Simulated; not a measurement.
# HoF3CH3, PBE: a self-consistent calculation at fixed positions

Program: an electronic-structure code (development build), plane waves with its own PAW datasets. The system is an isolated atom, molecule or cluster in a periodic box.

## Input

Lengths are in Å, energies in eV and positions fractional. Keys for the starting density, mixing and convergence are left out.

```yaml
crystal:
  lattice:
    - [13.663801, 0.0, 0.0]
    - [0.0, 13.663801, 0.0]
    - [0.0, 0.0, 13.663801]
  atoms:
    - { symbol: Ho, position: [0.5, 0.5, 0.5] }
    - { symbol: F, position: [0.60244134, 0.60244134, 0.60244134] }
    - { symbol: F, position: [0.60244134, 0.39755866, 0.39755866] }
    - { symbol: F, position: [0.39755866, 0.60244134, 0.39755866] }
    - { symbol: C, position: [0.390222131, 0.390222131, 0.609777869] }
    - { symbol: H, position: [0.405766106, 0.405766106, 0.686462114] }
    - { symbol: H, position: [0.313537886, 0.405766106, 0.594233894] }
    - { symbol: H, position: [0.405766106, 0.313537886, 0.594233894] }
kpoints:
  mp_grid: { grid: [1, 1, 1], shift: [0.0, 0.0, 0.0] }
magnetization:
  spin_polarized: false
scf:
  occupations: { method: gaussian, width: 0.0735 }
  lower_state_search: "off"
hamiltonian:
  pseudopotentials: { kind: paw }
  xc: pbe
total_charge: -1
basis:
  ecutwfc: 420
```

## Result

- Free energy: -14045.5735 eV per cell, -1755.6967 eV per atom (its zero depends on the PAW datasets)
- Energy extrapolated to zero smearing: -14045.4930 eV per cell
- Valence electrons: 50
- k-points at the start of the run: 1
- Spin: not polarised

Electrons near each atom are the smooth valence density's integral over a sphere (radii in Å: Ho 1.40, F 0.96, C 1.06, H 0.66). The spheres may overlap, only waves up to 11 Å⁻¹ are summed, and the values aren't ionic charges.

| Atom | Electrons |
|---|---|
| Ho 1 | 18.66 |
| F 2 | 6.61 |
| F 3 | 6.61 |
| F 4 | 6.61 |
| C 5 | 4.33 |
| H 6 | 0.87 |
| H 7 | 0.87 |
| H 8 | 0.87 |

Long-wave Fourier components of the smooth valence density, as its integral over the cell times exp(-iG·r), in electrons:

| h k l | d, Å | Re | Im |
|---|---|---|---|
| 0 0 1 | 13.664 | -42.6 | 0.14 |
| 0 1 0 | 13.664 | -42.6 | -0.14 |
| 1 0 0 | 13.664 | -42.6 | -0.14 |
| 0 1 1 | 9.662 | 37.1 | 0.00 |
| 0 1 -1 | 9.662 | 36.6 | -0.33 |
| 1 0 1 | 9.662 | 37.1 | 0.00 |
| 1 0 -1 | 9.662 | 36.6 | -0.33 |
| 1 1 0 | 9.662 | 36.6 | -0.33 |
| 1 -1 0 | 9.662 | 37.1 | 0.00 |
| 1 1 1 | 7.889 | -32.3 | -6.18 |
| 1 1 -1 | 7.889 | -32.2 | 7.57 |
| 1 -1 1 | 7.889 | -32.3 | 6.18 |
| 1 -1 -1 | 7.889 | -32.3 | -6.18 |
| 0 0 2 | 6.832 | 25.0 | 0.71 |

A later search on this cell and these settings reached a state 2.2 meV per atom lower, so the state above isn't the ground state.
